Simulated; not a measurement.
# Au4Se8Na4, PBEsol: a self-consistent calculation at fixed positions

Program: an electronic-structure code (development build), plane waves with its own PAW datasets. The cell is a slab in vacuum. It was generated, and needn't be a real material.

## Input

Lengths are in Å, energies in eV and positions fractional. Keys for the starting density, mixing and convergence are left out.

```yaml
crystal:
  lattice:
    - [7.087506, 0.0, 0.0]
    - [-1.86348, -6.505432, 0.0]
    - [0.0, 0.0, 23.59370917]
  atoms:
    - { symbol: Au, position: [0.24927, 0.995233, 0.55057004] }
    - { symbol: Au, position: [0.798969, 0.479466, 0.38364439] }
    - { symbol: Au, position: [0.783483, 0.996045, 0.45207017] }
    - { symbol: Au, position: [0.234046, 0.445682, 0.63107886] }
    - { symbol: Se, position: [0.412021, 0.198864, 0.6137154] }
    - { symbol: Se, position: [0.632175, 0.232112, 0.42784244] }
    - { symbol: Se, position: [0.565295, 0.736701, 0.39904384] }
    - { symbol: Se, position: [0.415882, 0.699932, 0.57472233] }
    - { symbol: Na, position: [0.304211, 0.447053, 0.44974194] }
    - { symbol: Na, position: [0.766688, 0.975822, 0.6277639] }
    - { symbol: Na, position: [0.742879, 0.474844, 0.57126516] }
    - { symbol: Na, position: [0.290933, 0.996205, 0.388927] }
    - { symbol: Se, position: [0.992153, 0.164501, 0.53064399] }
    - { symbol: Se, position: [0.993038, 0.299293, 0.36026552] }
    - { symbol: Se, position: [0.023366, 0.745154, 0.47375274] }
    - { symbol: Se, position: [0.999083, 0.651916, 0.63973448] }
kpoints:
  mp_grid: { grid: [3, 3, 1], shift: [0.5, 0.5, 0.0] }
magnetization:
  spin_polarized: false
scf:
  occupations: { method: gaussian, width: 0.0861 }
  lower_state_search: "off"
hamiltonian:
  pseudopotentials: { kind: paw }
  xc: pbesol
efield:
  axis: 3
  dipole_correction: true
basis:
  ecutwfc: 420
```

## Result

- Free energy: -101324.1682 eV per cell, -6332.7605 eV per atom (its zero depends on the PAW datasets)
- Energy extrapolated to zero smearing: -101324.1677 eV per cell
- Valence electrons: 240
- k-points at the start of the run: 5
- Spin: not polarised

Electrons near each atom are the smooth valence density's integral over a sphere (radii in Å: Au 1.40, Se 1.40, Na 1.40). The spheres may overlap, only waves up to 11 Å⁻¹ are summed, and the values aren't ionic charges.

| Atom | Electrons |
|---|---|
| Au 1 | 18.15 |
| Au 2 | 18.43 |
| Au 3 | 18.15 |
| Au 4 | 18.03 |
| Se 5 | 15.52 |
| Se 6 | 15.94 |
| Se 7 | 15.12 |
| Se 8 | 15.10 |
| Na 9 | 8.31 |
| Na 10 | 8.18 |
| Na 11 | 8.40 |
| Na 12 | 8.26 |
| Se 13 | 15.09 |
| Se 14 | 15.29 |
| Se 15 | 14.88 |
| Se 16 | 14.97 |

Long-wave Fourier components of the smooth valence density, as the integral over the cell of the density times exp(-iG·r), in electrons:

| h k l | d, Å | Re | Im |
|---|---|---|---|
| 0 0 1 | 23.594 | -197 | 4.98 |
| 0 0 2 | 11.797 | 93.1 | -4.02 |
| 0 0 3 | 7.865 | 14.4 | -3.44 |
| 1 0 0 | 6.814 | 16.3 | 0.46 |
| 1 0 1 | 6.546 | 21.7 | -2.65 |
| 1 0 -1 | 6.546 | -44.7 | 0.67 |
| 0 1 0 | 6.505 | -4.04 | -9.12 |
| 0 1 1 | 6.271 | -12.9 | 4.28 |
| 0 1 -1 | 6.271 | 3.74 | 7.10 |
| 1 0 2 | 5.900 | -48.4 | 3.75 |
| 1 0 -2 | 5.900 | 54.4 | -0.41 |
| 0 0 4 | 5.898 | -74.8 | 12.0 |
| 0 1 2 | 5.697 | 32.4 | 2.82 |
| 0 1 -2 | 5.697 | 14.7 | 1.39 |

This state isn't known to be the ground state.
